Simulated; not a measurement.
# Sn4Bi2, a composed functional: a self-consistent calculation at fixed positions

Program: an electronic-structure code (development build), plane waves with its own PAW datasets. The cell is a known structure type with other elements put in, at an estimated volume. It was generated, and needn't be a real material.

## Input

Lengths are in Å, energies in eV and positions fractional. Keys for the starting density, mixing and convergence are left out.

```yaml
crystal:
  lattice:
    - [-3.526997, 3.526997, 3.142776]
    - [3.526997, -3.526997, 3.142776]
    - [3.526997, 3.526997, -3.142776]
  atoms:
    - { symbol: Sn, position: [0.665, 0.165, 0.83] }
    - { symbol: Sn, position: [0.165, 0.335, 0.5] }
    - { symbol: Sn, position: [0.335, 0.835, 0.17] }
    - { symbol: Sn, position: [0.835, 0.665, 0.5] }
    - { symbol: Bi, position: [0.25, 0.25, 0.0] }
    - { symbol: Bi, position: [0.75, 0.75, 0.0] }
kpoints:
  mp_grid: { grid: [2, 2, 2], shift: [0, 0, 0] }
magnetization:
  spin_polarized: false
scf:
  occupations: { method: fermi_dirac }
hamiltonian:
  pseudopotentials: { kind: paw }
  xc: { preset: r2scan0, exx: 0.095 }
basis:
  ecutwfc: 500
```

## Result

The hybrid ran on the mesh above. Its free energy and density were then corrected to a 4×4×4 mesh, by adding the change that an r2SCAN run showed between the two meshes.

- Free energy: -48971.0146 eV per cell, -8161.8358 eV per atom (its zero depends on the PAW datasets)
- Valence electrons: 86
- k-points at the start of the run: 4
- Spin: not polarised

Electrons near each atom are the smooth valence density's integral over a sphere (radii in Å: Sn 1.40, Bi 1.40). The spheres may overlap, only waves up to 11 Å⁻¹ are summed, and the values aren't ionic charges.

| Atom | Electrons |
|---|---|
| Sn 1 | 12.19 |
| Sn 2 | 12.19 |
| Sn 3 | 12.19 |
| Sn 4 | 12.19 |
| Bi 5 | 13.02 |
| Bi 6 | 13.02 |

Long-wave Fourier components of the smooth valence density, as its integral over the cell times exp(-iG·r), in electrons:

| h k l | d, Å | Re | Im |
|---|---|---|---|
| 0 0 1 | 4.988 | 11.5 | 0.00 |
| 1 -1 0 | 4.988 | 11.5 | 0.00 |
| 1 -1 1 | 3.527 | 0.69 | 0.00 |
| 1 -1 -1 | 3.527 | 0.69 | 0.00 |
| 1 1 -1 | 3.143 | 17.2 | 0.00 |
| 0 1 1 | 2.820 | 23.2 | 0.00 |
| 0 1 -2 | 2.820 | -23.2 | 0.00 |
| 1 0 1 | 2.820 | -23.2 | 0.00 |
| 1 0 -2 | 2.820 | 23.2 | 0.00 |
| 1 -2 0 | 2.820 | -23.2 | 0.00 |
| 1 -2 1 | 2.820 | 23.2 | 0.00 |
| 2 -1 0 | 2.820 | 23.2 | 0.00 |
| 2 -1 -1 | 2.820 | -23.2 | 0.00 |
| 0 2 -1 | 2.659 | -21.3 | 0.00 |

This state isn't known to be the ground state.
